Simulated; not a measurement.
# Cu13Zn13, r2SCAN: a self-consistent calculation at fixed positions

Program: an electronic-structure code (development build), plane waves with its own PAW datasets. The cell is a slab in vacuum. It was generated, and needn't be a real material.

## Input

Lengths are in Å, energies in eV and positions fractional. Keys for the starting density, mixing and convergence are left out.

```yaml
crystal:
  lattice:
    - [2.932549, 0.0, 0.0]
    - [-0.004057, 2.928526, 0.0]
    - [0.0, 0.0, 53.46636775]
  atoms:
    - { symbol: Cu, position: [0.996947, 0.978666, 0.15897845] }
    - { symbol: Cu, position: [0.992133, 0.984148, 0.21767557] }
    - { symbol: Cu, position: [0.011767, 0.969128, 0.27221888] }
    - { symbol: Cu, position: [0.009915, 0.972272, 0.32407449] }
    - { symbol: Cu, position: [0.991008, 0.955049, 0.37828161] }
    - { symbol: Cu, position: [0.022895, 0.924933, 0.43291931] }
    - { symbol: Cu, position: [0.023426, 0.924426, 0.48814039] }
    - { symbol: Cu, position: [0.974164, 0.930283, 0.54295158] }
    - { symbol: Cu, position: [0.966261, 0.864773, 0.59601171] }
    - { symbol: Cu, position: [0.967144, 0.855822, 0.65275103] }
    - { symbol: Cu, position: [0.96157, 0.89218, 0.70630825] }
    - { symbol: Cu, position: [0.016996, 0.884751, 0.76136394] }
    - { symbol: Cu, position: [0.92937, 0.856351, 0.81728976] }
    - { symbol: Zn, position: [0.480263, 0.511704, 0.18925781] }
    - { symbol: Zn, position: [0.474341, 0.466975, 0.24410945] }
    - { symbol: Zn, position: [0.438808, 0.468912, 0.29865097] }
    - { symbol: Zn, position: [0.525564, 0.463855, 0.3512176] }
    - { symbol: Zn, position: [0.491441, 0.460378, 0.40492584] }
    - { symbol: Zn, position: [0.502907, 0.42453, 0.46062604] }
    - { symbol: Zn, position: [0.503893, 0.394736, 0.51441607] }
    - { symbol: Zn, position: [0.467175, 0.374085, 0.56861691] }
    - { symbol: Zn, position: [0.473892, 0.428092, 0.62728346] }
    - { symbol: Zn, position: [0.486214, 0.384962, 0.67753903] }
    - { symbol: Zn, position: [0.489966, 0.341275, 0.73477814] }
    - { symbol: Zn, position: [0.480086, 0.376263, 0.78592722] }
    - { symbol: Zn, position: [0.46487, 0.339649, 0.84102156] }
kpoints:
  mp_grid: { grid: [6, 6, 1], shift: [0.0, 0.0, 0.0] }
magnetization:
  spin_polarized: false
scf:
  occupations: { method: cold, width: 0.0164 }
  lower_state_search: "off"
hamiltonian:
  pseudopotentials: { kind: paw }
  xc: r2scan
efield:
  axis: 3
  dipole_correction: true
  amplitude: 0.031
basis:
  ecutwfc: 500
```

## Result

- Free energy: -129439.4044 eV per cell, -4978.4386 eV per atom (its zero depends on the PAW datasets)
- Energy extrapolated to zero smearing: -129439.4044 eV per cell
- Valence electrons: 403
- k-points at the start of the run: 20
- Spin: not polarised

Electrons near each atom are the smooth valence density's integral over a sphere (radii in Å: Cu 1.40, Zn 1.40). The spheres may overlap, only waves up to 11 Å⁻¹ are summed, and the values aren't ionic charges.

| Atom | Electrons |
|---|---|
| Cu 1 | 18.34 |
| Cu 2 | 18.77 |
| Cu 3 | 18.78 |
| Cu 4 | 18.87 |
| Cu 5 | 18.83 |
| Cu 6 | 18.78 |
| Cu 7 | 18.85 |
| Cu 8 | 18.82 |
| Cu 9 | 18.69 |
| Cu 10 | 18.94 |
| Cu 11 | 18.73 |
| Cu 12 | 18.91 |
| Cu 13 | 18.77 |
| Zn 14 | 11.47 |
| Zn 15 | 11.61 |
| Zn 16 | 11.66 |
| Zn 17 | 11.65 |
| Zn 18 | 11.63 |
| Zn 19 | 11.63 |
| Zn 20 | 11.63 |
| Zn 21 | 11.70 |
| Zn 22 | 11.59 |
| Zn 23 | 11.71 |
| Zn 24 | 11.63 |
| Zn 25 | 11.56 |
| Zn 26 | 11.28 |

Long-wave Fourier components of the smooth valence density, as its integral over the cell times exp(-iG·r), in electrons:

| h k l | d, Å | Re | Im |
|---|---|---|---|
| 0 0 1 | 53.466 | -144 | -1.45 |
| 0 0 2 | 26.733 | -88.0 | 0.44 |
| 0 0 3 | 17.822 | -21.1 | -1.37 |
| 0 0 4 | 13.367 | 22.2 | -2.41 |
| 0 0 5 | 10.693 | 31.7 | 2.33 |
| 0 0 6 | 8.911 | 23.4 | 3.15 |
| 0 0 7 | 7.638 | -1.91 | 3.34 |
| 0 0 8 | 6.683 | -18.7 | -4.91 |
| 0 0 9 | 5.941 | -15.4 | -2.04 |
| 0 0 10 | 5.347 | -11.5 | -0.74 |
| 0 0 11 | 4.861 | 5.66 | -7.56 |
| 0 0 12 | 4.455 | 21.2 | 11.4 |
| 0 0 13 | 4.113 | 12.9 | 9.53 |
| 0 0 14 | 3.819 | 1.53 | -1.38 |

This state isn't known to be the ground state.
